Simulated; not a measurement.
# Cr2Se2, PBE +U: a self-consistent calculation at fixed positions

Program: an electronic-structure code (development build), plane waves with its own PAW datasets. The cell is a known structure type with other elements put in, at an estimated volume. It was generated, and needn't be a real material.

## Input

Lengths are in Å, energies in eV and positions fractional. Keys for the starting density, mixing and convergence are left out.

```yaml
crystal:
  lattice:
    - [5.4368839, 2.71844195, 2.71844195]
    - [2.71844195, 5.4368839, 2.71844195]
    - [2.71844195, 2.71844195, 5.4368839]
  atoms:
    - { symbol: Cr, position: [0.0, 0.0, 0.0], spin: 4.0 }
    - { symbol: Cr, position: [0.5, 0.5, 0.5], spin: -4.0 }
    - { symbol: Se, position: [0.25, 0.25, 0.25] }
    - { symbol: Se, position: [0.75, 0.75, 0.75] }
kpoints:
  mp_grid: { grid: [6, 6, 6], shift: [0.0, 0.0, 0.0] }
magnetization:
  spin_polarized: true
scf:
  occupations: { method: fermi_dirac, width: 0.0117 }
hamiltonian:
  pseudopotentials: { kind: paw }
  xc: pbe
  hubbard:
    projectors: all-electron-ortho-atomic
    sites: [{ species: Cr, l: d, u_eff: 6.87 }]
basis:
  ecutwfc: 420
```

## Result

- Free energy: -17690.2019 eV per cell, -4422.5505 eV per atom (its zero depends on the PAW datasets)
- Energy extrapolated to zero smearing: -17690.2009 eV per cell
- Valence electrons: 60
- k-points at the start of the run: 112 (the crystal's symmetry wasn't imposed)
- Spin: collinear
- Total spin moment of the cell: about -8.0 μB

Electrons near each atom are the smooth valence density's integral over a sphere (radii in Å: Cr 1.40, Se 1.40). The spheres may overlap, only waves up to 11 Å⁻¹ are summed, and the values aren't ionic charges. The spin moments are the program's own, from other spheres that don't overlap.

| Atom | Electrons | Spin moment, μB |
|---|---|---|
| Cr 1 | 13.02 | -4.01 |
| Cr 2 | 13.02 | -4.01 |
| Se 3 | 15.08 | 0.40 |
| Se 4 | 15.08 | 0.40 |

Long-wave Fourier components of the smooth valence density, as the integral over the cell of the density times exp(-iG·r), in electrons:

| h k l | d, Å | Re | Im |
|---|---|---|---|
| 0 1 1 | 3.139 | -3.06 | 0.00 |
| 1 0 1 | 3.139 | -3.06 | 0.00 |
| 1 1 0 | 3.139 | -3.06 | 0.00 |
| 2 2 2 | 3.139 | -3.05 | 0.00 |
| 2 1 1 | 2.718 | 38.0 | 0.00 |
| 1 1 2 | 2.718 | 38.0 | 0.00 |
| 1 2 1 | 2.718 | 38.0 | 0.00 |
| 3 2 3 | 1.922 | 27.8 | 0.00 |
| 0 1 -1 | 1.922 | 27.8 | 0.00 |
| 1 0 -1 | 1.922 | 27.8 | 0.00 |
| 1 -1 0 | 1.922 | 27.8 | 0.00 |
| 2 3 3 | 1.922 | 27.8 | 0.00 |
| 3 3 2 | 1.922 | 27.8 | 0.00 |
| 2 1 3 | 1.639 | -1.93 | 0.00 |

This state isn't known to be the ground state.
